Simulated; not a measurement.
# Hf2F8, a composed functional: a self-consistent calculation at fixed positions

Program: an electronic-structure code (development build), plane waves with its own PAW datasets. The cell is a known structure type with other elements put in, at an estimated volume. It was generated, and needn't be a real material.

## Input

Lengths are in Å, energies in eV and positions fractional. Keys for the starting density, mixing and convergence are left out.

```yaml
crystal:
  lattice:
    - [5.023126, 0.0, 0.0]
    - [0.0, 5.856741, 0.0]
    - [-1.606606, 0.0, 4.652723]
  atoms:
    - { symbol: Hf, position: [0.5, 0.33737, 0.25] }
    - { symbol: Hf, position: [0.5, 0.66263, 0.75] }
    - { symbol: F, position: [0.2742, 0.6063, 0.0029] }
    - { symbol: F, position: [0.7258, 0.6063, 0.4971] }
    - { symbol: F, position: [0.7258, 0.3937, 0.9971] }
    - { symbol: F, position: [0.2742, 0.3937, 0.5029] }
    - { symbol: F, position: [0.2443, 0.1375, 0.0233] }
    - { symbol: F, position: [0.7557, 0.1375, 0.4767] }
    - { symbol: F, position: [0.7557, 0.8625, 0.9767] }
    - { symbol: F, position: [0.2443, 0.8625, 0.5233] }
kpoints:
  mp_grid: { grid: [4, 3, 4], shift: [0.0, 0.5, 0.0] }
magnetization:
  spin_polarized: false
scf:
  occupations: { method: gaussian, width: 0.0407 }
  lower_state_search: "off"
hamiltonian:
  pseudopotentials: { kind: paw }
  xc:
    exchange: { pbe: { weight: 1.0, kappa: 0.917, mu: 0.209 } }
    correlation: lda
basis:
  ecutwfc: 420
```

## Result

- Free energy: -38136.8808 eV per cell, -3813.6881 eV per atom (its zero depends on the PAW datasets)
- Energy extrapolated to zero smearing: -38136.8808 eV per cell
- Valence electrons: 108
- k-points at the start of the run: 20
- Spin: not polarised

Electrons near each atom are the smooth valence density's integral over a sphere (radii in Å: Hf 1.40, F 0.96). The spheres may overlap, only waves up to 11 Å⁻¹ are summed, and the values aren't ionic charges.

| Atom | Electrons |
|---|---|
| Hf 1 | 25.18 |
| Hf 2 | 25.18 |
| F 3 | 6.83 |
| F 4 | 6.83 |
| F 5 | 6.83 |
| F 6 | 6.83 |
| F 7 | 6.81 |
| F 8 | 6.81 |
| F 9 | 6.81 |
| F 10 | 6.81 |

Long-wave Fourier components of the smooth valence density, as its integral over the cell times exp(-iG·r), in electrons:

| h k l | d, Å | Re | Im |
|---|---|---|---|
| 0 1 0 | 5.857 | -27.0 | 0.00 |
| 1 0 0 | 4.748 | -45.5 | 0.00 |
| 1 1 0 | 3.688 | 23.7 | 0.00 |
| 1 -1 0 | 3.688 | 23.7 | 0.00 |
| 0 1 1 | 3.643 | -35.2 | 0.00 |
| 0 1 -1 | 3.643 | 35.2 | 0.00 |
| 1 1 -1 | 3.330 | -34.7 | 0.00 |
| 1 -1 -1 | 3.330 | 34.7 | 0.00 |
| 0 2 0 | 2.928 | -13.9 | 0.00 |
| 1 1 1 | 2.588 | 23.8 | 0.00 |
| 1 -1 1 | 2.588 | -23.8 | 0.00 |
| 1 2 0 | 2.492 | 13.0 | 0.00 |
| 1 -2 0 | 2.492 | 13.0 | 0.00 |
| 0 2 1 | 2.478 | 23.8 | 0.00 |

This state isn't known to be the ground state.
